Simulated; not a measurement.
# Cs2Y2Cd2Se6, PBE: a self-consistent calculation at fixed positions

Program: an electronic-structure code (development build), plane waves with its own PAW datasets. The cell is strained, with displaced atoms. It was generated, and needn't be a real material.

## Input

Lengths are in Å, energies in eV and positions fractional. Keys for the starting density, mixing and convergence are left out.

```yaml
crystal:
  lattice:
    - [4.173015, 0.023175, -0.012599]
    - [2.043261, -7.736527, 0.002458]
    - [0.032888, 0.012251, -10.97527]
  atoms:
    - { symbol: Cs, position: [0.756916, 0.505153, 0.763282] }
    - { symbol: Cs, position: [0.254235, 0.483872, 0.256175] }
    - { symbol: "Y", position: [0.990336, 0.985092, 0.007191] }
    - { symbol: "Y", position: [0.982648, 0.989551, 0.479807] }
    - { symbol: Cd, position: [0.462202, 0.077248, 0.751243] }
    - { symbol: Cd, position: [0.531165, 0.916636, 0.249851] }
    - { symbol: Se, position: [0.376073, 0.242779, 0.954013] }
    - { symbol: Se, position: [0.622701, 0.749509, 0.450528] }
    - { symbol: Se, position: [0.627747, 0.743556, 0.041551] }
    - { symbol: Se, position: [0.394644, 0.238459, 0.543749] }
    - { symbol: Se, position: [0.054986, 0.894271, 0.746047] }
    - { symbol: Se, position: [0.968531, 0.11633, 0.263846] }
kpoints:
  mp_grid: { grid: [5, 3, 2], shift: [0.5, 0.0, 0.5] }
magnetization:
  spin_polarized: false
scf:
  occupations: { method: fermi_dirac }
  lower_state_search: "off"
hamiltonian:
  pseudopotentials: { kind: paw }
  xc: pbe
basis:
  ecutwfc: 420
```

## Result

- Free energy: -68377.7527 eV per cell, -5698.1461 eV per atom (its zero depends on the PAW datasets)
- Energy extrapolated to zero smearing: -68377.7527 eV per cell
- Valence electrons: 176
- k-points at the start of the run: 15
- Spin: not polarised

Electrons near each atom are the smooth valence density's integral over a sphere (radii in Å: Cs 1.40, Y 1.40, Cd 1.40, Se 1.40). The spheres may overlap, only waves up to 11 Å⁻¹ are summed, and the values aren't ionic charges.

| Atom | Electrons |
|---|---|
| Cs 1 | 6.69 |
| Cs 2 | 6.69 |
| Y 3 | 8.79 |
| Y 4 | 8.93 |
| Cd 5 | 18.96 |
| Cd 6 | 18.93 |
| Se 7 | 15.07 |
| Se 8 | 15.12 |
| Se 9 | 15.08 |
| Se 10 | 15.06 |
| Se 11 | 15.17 |
| Se 12 | 15.24 |

Long-wave Fourier components of the smooth valence density, as its integral over the cell times exp(-iG·r), in electrons:

| h k l | d, Å | Re | Im |
|---|---|---|---|
| 0 0 1 | 10.975 | -1.01 | -1.77 |
| 0 1 0 | 7.748 | 60.9 | 0.84 |
| 0 1 -1 | 6.336 | -16.6 | 0.95 |
| 0 1 1 | 6.323 | 12.0 | 1.24 |
| 0 0 2 | 5.488 | -10.9 | 6.39 |
| 0 1 -2 | 4.483 | -24.4 | -0.12 |
| 0 1 2 | 4.473 | -22.0 | 2.73 |
| 1 0 0 | 4.040 | -29.7 | -0.04 |
| 1 1 0 | 4.018 | -29.9 | -1.65 |
| 0 2 0 | 3.874 | -7.29 | -0.97 |
| 1 0 1 | 3.800 | 13.9 | -1.89 |
| 1 0 -1 | 3.784 | -14.5 | 0.79 |
| 1 1 1 | 3.780 | -22.2 | -1.45 |
| 1 1 -1 | 3.767 | 17.9 | -0.84 |

This state isn't known to be the ground state.
